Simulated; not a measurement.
# Cl8SbI3, r2SCAN with spin-orbit coupling: a self-consistent calculation at fixed positions

Program: an electronic-structure code (development build), plane waves with its own PAW datasets. The cell is a known structure type with other elements put in, then strained and with its atoms displaced. It was generated, and needn't be a real material.

## Input

Lengths are in Å, energies in eV and positions fractional. Keys for the starting density, mixing and convergence are left out.

```yaml
crystal:
  lattice:
    - [7.080567, 0.01602, 0.006466]
    - [1.121265, 7.013659, 0.024768]
    - [0.946511, 0.154443, 7.586055]
  atoms:
    - { symbol: Cl, position: [0.731235, 0.695344, 0.42206] }
    - { symbol: Cl, position: [0.279196, 0.340687, 0.57159] }
    - { symbol: Cl, position: [0.839343, 0.229158, 0.501501] }
    - { symbol: Cl, position: [0.151279, 0.77327, 0.507741] }
    - { symbol: Cl, position: [0.487813, 0.234495, 0.920979] }
    - { symbol: Cl, position: [0.518835, 0.746886, 0.097667] }
    - { symbol: Sb, position: [0.993962, 0.508866, 0.487564] }
    - { symbol: I, position: [0.656042, 0.244781, 0.166431] }
    - { symbol: I, position: [0.3323, 0.761871, 0.833081] }
    - { symbol: I, position: [0.014139, 0.986386, 0.988178] }
    - { symbol: Cl, position: [0.098781, 0.481509, 0.20113] }
    - { symbol: Cl, position: [0.906869, 0.526411, 0.802542] }
kpoints:
  mp_grid: { grid: [3, 3, 3], shift: [0.5, 0.0, 0.0] }
magnetization:
  noncollinear: true
  spin_orbit: true
scf:
  occupations: { method: fermi_dirac }
hamiltonian:
  pseudopotentials: { kind: paw_fr }
  xc: r2scan
basis:
  ecutwfc: 500
```

## Result

- Free energy: -37707.2042 eV per cell, -3142.2670 eV per atom (its zero depends on the PAW datasets)
- Energy extrapolated to zero smearing: -37707.2034 eV per cell
- Valence electrons: 122
- k-points at the start of the run: 14
- Spin: spinor wavefunctions, with every site's spin moment under 0.01 μB

Electrons near each atom are the smooth valence density's integral over a sphere (radii in Å: Cl 1.28, Sb 1.40, I 1.40). The spheres may overlap, only waves up to 11 Å⁻¹ are summed, and the values aren't ionic charges.

| Atom | Electrons |
|---|---|
| Cl 1 | 6.33 |
| Cl 2 | 6.27 |
| Cl 3 | 6.21 |
| Cl 4 | 6.25 |
| Cl 5 | 6.17 |
| Cl 6 | 6.08 |
| Sb 7 | 13.48 |
| I 8 | 14.95 |
| I 9 | 14.89 |
| I 10 | 14.99 |
| Cl 11 | 6.31 |
| Cl 12 | 6.23 |

Long-wave Fourier components of the smooth valence density, as its integral over the cell times exp(-iG·r), in electrons:

| h k l | d, Å | Re | Im |
|---|---|---|---|
| 0 0 1 | 7.585 | 8.24 | -0.40 |
| 0 1 0 | 7.009 | -11.8 | 2.83 |
| 1 0 0 | 6.939 | 15.3 | -1.06 |
| 1 0 1 | 5.455 | 3.56 | -0.19 |
| 1 1 0 | 5.368 | 14.1 | 2.49 |
| 0 1 1 | 5.209 | 11.0 | 2.33 |
| 0 1 -1 | 5.088 | 41.0 | -2.47 |
| 1 0 -1 | 4.840 | -35.3 | -3.28 |
| 1 1 1 | 4.629 | 38.5 | 1.38 |
| 1 -1 0 | 4.586 | -25.9 | -4.32 |
| 1 1 -1 | 4.170 | 19.0 | -3.44 |
| 1 -1 1 | 4.040 | 8.87 | -2.31 |
| 1 -1 -1 | 3.818 | 9.27 | -2.90 |
| 0 0 2 | 3.792 | 20.9 | 2.69 |

This state isn't known to be the ground state.
